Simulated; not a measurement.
# O4F4Ti4, PBE +U: a self-consistent calculation at fixed positions

Program: an electronic-structure code (development build), plane waves with its own PAW datasets. The cell is a known structure type with other elements put in, at an estimated volume. It was generated, and needn't be a real material.

## Input

Lengths are in Å, energies in eV and positions fractional. Keys for the starting density, mixing and convergence are left out.

```yaml
crystal:
  lattice:
    - [3.31136274, 2.93964376, 0.0]
    - [3.31136274, -2.93964376, 0.0]
    - [0.0, 0.0, 7.0364264]
  atoms:
    - { symbol: O, position: [0.25, 0.5, 0.9446] }
    - { symbol: O, position: [0.75, 0.0, 0.9446] }
    - { symbol: O, position: [0.25, 0.0, 0.0554] }
    - { symbol: O, position: [0.75, 0.5, 0.0554] }
    - { symbol: F, position: [0.25, 0.0, 0.66804] }
    - { symbol: F, position: [0.75, 0.5, 0.66804] }
    - { symbol: F, position: [0.25, 0.5, 0.33196] }
    - { symbol: F, position: [0.75, 0.0, 0.33196] }
    - { symbol: Ti, position: [0.0, 0.25, 0.88068] }
    - { symbol: Ti, position: [0.5, 0.75, 0.88068] }
    - { symbol: Ti, position: [0.0, 0.75, 0.11932] }
    - { symbol: Ti, position: [0.5, 0.25, 0.11932] }
kpoints:
  mp_grid: { grid: [4, 4, 3], shift: [0.0, 0.0, 0.0] }
magnetization:
  spin_polarized: true
scf:
  occupations: { method: fermi_dirac }
hamiltonian:
  pseudopotentials: { kind: paw }
  xc: pbe
  hubbard:
    projectors: all-electron-ortho-atomic
    sites: [{ species: Ti, l: d, u_eff: 2.02 }]
basis:
  ecutwfc: 420
```

## Result

- Free energy: -15500.4646 eV per cell, -1291.7054 eV per atom (its zero depends on the PAW datasets)
- Energy extrapolated to zero smearing: -15500.4497 eV per cell
- Valence electrons: 100
- k-points at the start of the run: 26 (the crystal's symmetry wasn't imposed)
- Spin: collinear
- Total spin moment of the cell: about 0.0 μB

Electrons near each atom are the smooth valence density's integral over a sphere (radii in Å: O 0.95, F 0.96, Ti 1.40). The spheres may overlap, only waves up to 11 Å⁻¹ are summed, and the values aren't ionic charges. The spin moments are the program's own, from other spheres that don't overlap.

| Atom | Electrons | Spin moment, μB |
|---|---|---|
| O 1 | 6.19 | 0.00 |
| O 2 | 6.19 | 0.00 |
| O 3 | 6.19 | 0.00 |
| O 4 | 6.19 | 0.00 |
| F 5 | 6.69 | 0.00 |
| F 6 | 6.69 | 0.00 |
| F 7 | 6.69 | 0.00 |
| F 8 | 6.69 | 0.00 |
| Ti 9 | 13.18 | 0.53 |
| Ti 10 | 13.18 | -0.53 |
| Ti 11 | 13.18 | -0.53 |
| Ti 12 | 13.18 | 0.53 |

Long-wave Fourier components of the smooth valence density, as its integral over the cell times exp(-iG·r), in electrons:

| h k l | d, Å | Re | Im |
|---|---|---|---|
| 0 0 1 | 7.036 | 39.1 | 0.00 |
| 0 0 2 | 3.518 | 5.74 | 0.00 |
| 1 1 1 | 2.996 | 32.9 | 0.00 |
| 1 1 -1 | 2.996 | -32.9 | 0.00 |
| 1 -1 1 | 2.712 | -5.94 | 0.00 |
| 1 -1 -1 | 2.712 | 5.94 | 0.00 |
| 1 1 2 | 2.411 | -1.83 | 0.00 |
| 1 1 -2 | 2.411 | 1.83 | 0.00 |
| 0 0 3 | 2.345 | 11.6 | 0.00 |
| 1 -1 2 | 2.256 | -47.0 | 0.00 |
| 1 -1 -2 | 2.256 | 47.0 | 0.00 |
| 0 2 0 | 2.198 | 9.52 | 0.00 |
| 2 0 0 | 2.198 | -9.46 | 0.00 |
| 0 2 1 | 2.098 | -10.9 | 0.00 |

This state isn't known to be the ground state.
